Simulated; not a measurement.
# Pt4Ba4, a composed functional: a self-consistent calculation at fixed positions

Program: an electronic-structure code (development build), plane waves with its own PAW datasets. The cell is a slab in vacuum. It was generated, and needn't be a real material.

## Input

Lengths are in Å, energies in eV and positions fractional. Keys for the starting density, mixing and convergence are left out.

```yaml
crystal:
  lattice:
    - [5.059441, 0.0, 0.0]
    - [0.026616, -5.373618, 0.0]
    - [0.0, 0.0, 24.24470859]
  atoms:
    - { symbol: Pt, position: [0.26758, 0.985006, 0.41365877] }
    - { symbol: Pt, position: [0.763449, 0.001807, 0.59082704] }
    - { symbol: Pt, position: [0.253769, 0.486902, 0.41205626] }
    - { symbol: Pt, position: [0.762371, 0.474004, 0.59114268] }
    - { symbol: Ba, position: [0.768056, 0.24764, 0.48071169] }
    - { symbol: Ba, position: [0.259078, 0.2086, 0.64940804] }
    - { symbol: Ba, position: [0.730559, 0.752999, 0.35059196] }
    - { symbol: Ba, position: [0.220752, 0.749633, 0.53176538] }
kpoints:
  mp_grid: { grid: [4, 4, 1], shift: [0.5, 0.0, 0.0] }
magnetization:
  spin_polarized: false
scf:
  occupations: { method: methfessel_paxton, width: 0.0402 }
  lower_state_search: "off"
hamiltonian:
  pseudopotentials: { kind: paw }
  xc:
    exchange: { pbe: { weight: 1.0, kappa: 0.93, mu: 0.1852 } }
    correlation: pbe
efield:
  axis: 3
  dipole_correction: true
basis:
  ecutwfc: 420
```

## Result

- Free energy: -73559.2450 eV per cell, -9194.9056 eV per atom (its zero depends on the PAW datasets)
- Energy extrapolated to zero smearing: -73559.2444 eV per cell
- Valence electrons: 112
- k-points at the start of the run: 8
- Spin: not polarised

Electrons near each atom are the smooth valence density's integral over a sphere (radii in Å: Pt 1.40, Ba 1.40). The spheres may overlap, only waves up to 11 Å⁻¹ are summed, and the values aren't ionic charges.

| Atom | Electrons |
|---|---|
| Pt 1 | 16.94 |
| Pt 2 | 17.05 |
| Pt 3 | 16.92 |
| Pt 4 | 17.01 |
| Ba 5 | 7.47 |
| Ba 6 | 7.39 |
| Ba 7 | 7.37 |
| Ba 8 | 7.45 |

Long-wave Fourier components of the smooth valence density, as the integral over the cell of the density times exp(-iG·r), in electrons:

| h k l | d, Å | Re | Im |
|---|---|---|---|
| 0 0 1 | 24.245 | -91.6 | 1.49 |
| 0 0 2 | 12.122 | 42.6 | -2.10 |
| 0 0 3 | 8.082 | 8.39 | 1.46 |
| 0 0 4 | 6.061 | -40.1 | 0.09 |
| 0 1 0 | 5.374 | 2.10 | -2.23 |
| 0 1 1 | 5.246 | 8.34 | 3.46 |
| 0 1 -1 | 5.246 | -11.2 | 0.53 |
| 1 0 0 | 5.059 | 1.22 | 0.05 |
| 1 0 1 | 4.953 | -21.3 | 3.06 |
| 1 0 -1 | 4.953 | 18.2 | -2.58 |
| 0 1 2 | 4.913 | -10.3 | -3.05 |
| 0 1 -2 | 4.913 | 10.3 | 0.37 |
| 0 0 5 | 4.849 | 47.5 | -1.67 |
| 1 0 2 | 4.669 | 39.4 | -5.43 |

This state isn't known to be the ground state.
